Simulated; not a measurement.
# UB2, PBE with spin-orbit coupling: a self-consistent calculation at fixed positions

Program: an electronic-structure code (development build), plane waves with its own PAW datasets. The cell is a known structure type with other elements put in, at an estimated volume. It was generated, and needn't be a real material.

## Input

Lengths are in Å, energies in eV and positions fractional. Keys for the starting density, mixing and convergence are left out.

```yaml
crystal:
  lattice:
    - [3.301256, 0.0, 0.0]
    - [-1.650628, 2.858972, 0.0]
    - [0.0, 0.0, 3.658717]
  atoms:
    - { symbol: U, position: [0.0, 0.0, 0.0], spin: 2, spin_axis: [0.0, 0.0, 1.0] }
    - { symbol: B, position: [0.3333, 0.6667, 0.5] }
    - { symbol: B, position: [0.6666, 0.3333, 0.5] }
kpoints:
  mp_grid: { grid: [6, 6, 5], shift: [0.0, 0.0, 0.5] }
magnetization:
  noncollinear: true
  spin_orbit: true
scf:
  occupations: { method: fermi_dirac }
hamiltonian:
  pseudopotentials: { kind: paw_fr }
  xc: pbe
basis:
  ecutwfc: 420
```

## Result

- Free energy: -14488.6975 eV per cell, -4829.5658 eV per atom (its zero depends on the PAW datasets)
- Energy extrapolated to zero smearing: -14488.6233 eV per cell
- Valence electrons: 20
- k-points at the start of the run: 63
- Spin: spinor wavefunctions
- Total spin moment of the cell: about (0.0, 0.0, 0.0) μB

Electrons near each atom are the smooth valence density's integral over a sphere (radii in Å: U 1.40, B 1.15). The spheres may overlap, only waves up to 11 Å⁻¹ are summed, and the values aren't ionic charges. The spin moments are the program's own, under a smooth weight round each atom that overlaps its neighbours', so an atom can show some of a neighbour's spin and they needn't add up to the total.

| Atom | Electrons | Spin moment (x, y, z), μB |
|---|---|---|
| U 1 | 11.15 | 0.00, 0.00, -0.02 |
| B 2 | 3.13 | 0.00, 0.00, 0.00 |
| B 3 | 3.13 | 0.00, 0.00, 0.00 |

Long-wave Fourier components of the smooth valence density, as the integral over the cell of the density times exp(-iG·r), in electrons:

| h k l | d, Å | Re | Im |
|---|---|---|---|
| 0 0 1 | 3.659 | 3.68 | 0.00 |
| 0 1 0 | 2.859 | 3.63 | 0.00 |
| 1 0 0 | 2.859 | 3.63 | 0.00 |
| 1 -1 0 | 2.859 | 3.63 | 0.00 |
| 0 1 1 | 2.253 | 3.57 | 0.00 |
| 0 1 -1 | 2.253 | 3.57 | 0.00 |
| 1 0 1 | 2.253 | 3.57 | 0.00 |
| 1 0 -1 | 2.253 | 3.57 | 0.00 |
| 1 -1 1 | 2.253 | 3.57 | 0.00 |
| 1 -1 -1 | 2.253 | 3.57 | 0.00 |
| 0 0 2 | 1.829 | 1.89 | 0.00 |
| 1 1 0 | 1.651 | 1.05 | 0.00 |
| 1 -2 0 | 1.651 | 1.05 | 0.00 |
| 2 -1 0 | 1.651 | 1.05 | 0.00 |

This state isn't known to be the ground state. An open f shell has many self-consistent states, and a run often ends in a higher one.
